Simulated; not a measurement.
# Cu2Si2Sr, a composed functional: a self-consistent calculation at fixed positions

Program: an electronic-structure code (development build), plane waves with its own PAW datasets. The cell is a crystal's, with a point defect. It was generated, and needn't be a real material.

## Input

Lengths are in Å, energies in eV and positions fractional. Keys for the starting density, mixing and convergence are left out.

```yaml
crystal:
  lattice:
    - [-0.013826, 4.162745, 0.094295]
    - [4.227853, -0.013826, 0.004615]
    - [2.10152, 1.962204, -5.035249]
  atoms:
    - { symbol: Cu, position: [0.78992, 0.26229, 0.468201] }
    - { symbol: Si, position: [0.234681, 0.774519, 0.527255] }
    - { symbol: Si, position: [0.370376, 0.396264, 0.241617] }
    - { symbol: Cu, position: [0.606611, 0.632143, 0.760463] }
    - { symbol: Sr, position: [0.991131, 0.007796, 0.010026] }
kpoints:
  mp_grid: { grid: [5, 5, 4], shift: [0.0, 0.5, 0.0] }
magnetization:
  spin_polarized: false
scf:
  occupations: { method: gaussian, width: 0.2896 }
  lower_state_search: "off"
hamiltonian:
  pseudopotentials: { kind: paw }
  xc: { exchange: pbe, correlation: lda }
basis:
  ecutwfc: 420
```

## Result

- Free energy: -18202.2165 eV per cell, -3640.4433 eV per atom (its zero depends on the PAW datasets)
- Energy extrapolated to zero smearing: -18202.1703 eV per cell
- Valence electrons: 56
- k-points at the start of the run: 51
- Spin: not polarised

Electrons near each atom are the smooth valence density's integral over a sphere (radii in Å: Cu 1.40, Si 1.40, Sr 1.40). The spheres may overlap, only waves up to 11 Å⁻¹ are summed, and the values aren't ionic charges.

| Atom | Electrons |
|---|---|
| Cu 1 | 18.71 |
| Si 2 | 3.40 |
| Si 3 | 3.52 |
| Cu 4 | 18.80 |
| Sr 5 | 8.16 |

Long-wave Fourier components of the smooth valence density, as its integral over the cell times exp(-iG·r), in electrons:

| h k l | d, Å | Re | Im |
|---|---|---|---|
| 0 0 1 | 5.081 | -10.8 | 11.1 |
| 1 0 0 | 3.911 | -3.72 | 22.7 |
| 0 1 0 | 3.907 | -7.39 | -3.72 |
| 0 1 1 | 3.900 | -10.5 | 4.90 |
| 1 0 1 | 3.791 | -6.89 | -24.8 |
| 1 -1 0 | 2.975 | 4.57 | 5.24 |
| 1 1 1 | 2.955 | 4.64 | 1.89 |
| 1 0 -1 | 2.686 | 6.12 | -0.41 |
| 0 1 -1 | 2.647 | 17.6 | 21.8 |
| 0 1 2 | 2.640 | 16.9 | -23.8 |
| 1 -1 -1 | 2.602 | 20.0 | -16.6 |
| 1 1 0 | 2.592 | 18.3 | -17.2 |
| 1 0 2 | 2.571 | 11.4 | 3.32 |
| 0 0 2 | 2.540 | 2.61 | 6.25 |

This state isn't known to be the ground state.
